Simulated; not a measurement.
# Bi2CaC2O8, r2SCAN: a self-consistent calculation at fixed positions

Program: an electronic-structure code (development build), plane waves with its own PAW datasets. The cell is disordered. It was generated, and needn't be a real material.

## Input

Lengths are in Å, energies in eV and positions fractional. Keys for the starting density, mixing and convergence are left out.

```yaml
crystal:
  lattice:
    - [5.458936, 0.997853, 0.192369]
    - [-0.240285, 5.675151, 0.992137]
    - [-0.203674, 0.86887, 5.756162]
  atoms:
    - { symbol: Bi, position: [0.323262, 0.667589, 0.423085] }
    - { symbol: Bi, position: [0.87804, 0.016173, 0.133811] }
    - { symbol: Ca, position: [0.852918, 0.449981, 0.325832] }
    - { symbol: C, position: [0.618863, 0.213792, 0.742782] }
    - { symbol: C, position: [0.337169, 0.117215, 0.156609] }
    - { symbol: O, position: [0.029625, 0.615584, 0.763894] }
    - { symbol: O, position: [0.681739, 0.661325, 0.801762] }
    - { symbol: O, position: [0.318599, 0.758545, 0.813417] }
    - { symbol: O, position: [0.903963, 0.950975, 0.738135] }
    - { symbol: O, position: [0.483931, 0.410375, 0.959685] }
    - { symbol: O, position: [0.171136, 0.044132, 0.529838] }
    - { symbol: O, position: [0.521711, 0.848928, 0.020979] }
    - { symbol: O, position: [0.076426, 0.275633, 0.76844] }
kpoints:
  mp_grid: { grid: [4, 4, 3], shift: [0.0, 0.5, 0.0] }
magnetization:
  spin_polarized: false
scf:
  occupations: { method: fermi_dirac, width: 0.044 }
  lower_state_search: "off"
hamiltonian:
  pseudopotentials: { kind: paw }
  xc: r2scan
basis:
  ecutwfc: 500
```

## Result

- Free energy: -31657.0686 eV per cell, -2435.1591 eV per atom (its zero depends on the PAW datasets)
- Energy extrapolated to zero smearing: -31657.0474 eV per cell
- Valence electrons: 96
- k-points at the start of the run: 24
- Spin: not polarised

Electrons near each atom are the smooth valence density's integral over a sphere (radii in Å: Bi 1.40, Ca 1.40, C 1.06, O 0.95). The spheres may overlap, only waves up to 11 Å⁻¹ are summed, and the values aren't ionic charges.

| Atom | Electrons |
|---|---|
| Bi 1 | 12.65 |
| Bi 2 | 12.71 |
| Ca 3 | 8.37 |
| C 4 | 3.02 |
| C 5 | 3.10 |
| O 6 | 5.31 |
| O 7 | 5.29 |
| O 8 | 5.29 |
| O 9 | 5.35 |
| O 10 | 5.33 |
| O 11 | 5.36 |
| O 12 | 5.40 |
| O 13 | 5.35 |

Long-wave Fourier components of the smooth valence density, as its integral over the cell times exp(-iG·r), in electrons:

| h k l | d, Å | Re | Im |
|---|---|---|---|
| 0 0 1 | 5.521 | 5.33 | 7.33 |
| 1 0 0 | 5.495 | 5.88 | -1.79 |
| 0 1 0 | 5.412 | 3.18 | 11.1 |
| 0 1 1 | 4.679 | 4.23 | -6.55 |
| 1 1 0 | 4.160 | 14.9 | -6.24 |
| 1 0 -1 | 3.934 | -9.90 | 10.6 |
| 1 0 1 | 3.857 | -3.53 | 13.7 |
| 1 1 1 | 3.763 | -6.46 | 2.53 |
| 1 -1 0 | 3.610 | 1.78 | 10.4 |
| 1 -1 -1 | 3.391 | 6.82 | 0.07 |
| 0 1 -1 | 3.367 | 10.5 | 0.87 |
| 1 1 -1 | 3.007 | -2.20 | 10.1 |
| 0 1 2 | 2.853 | -5.74 | -20.4 |
| 0 2 1 | 2.808 | 1.67 | -3.05 |

This state isn't known to be the ground state.
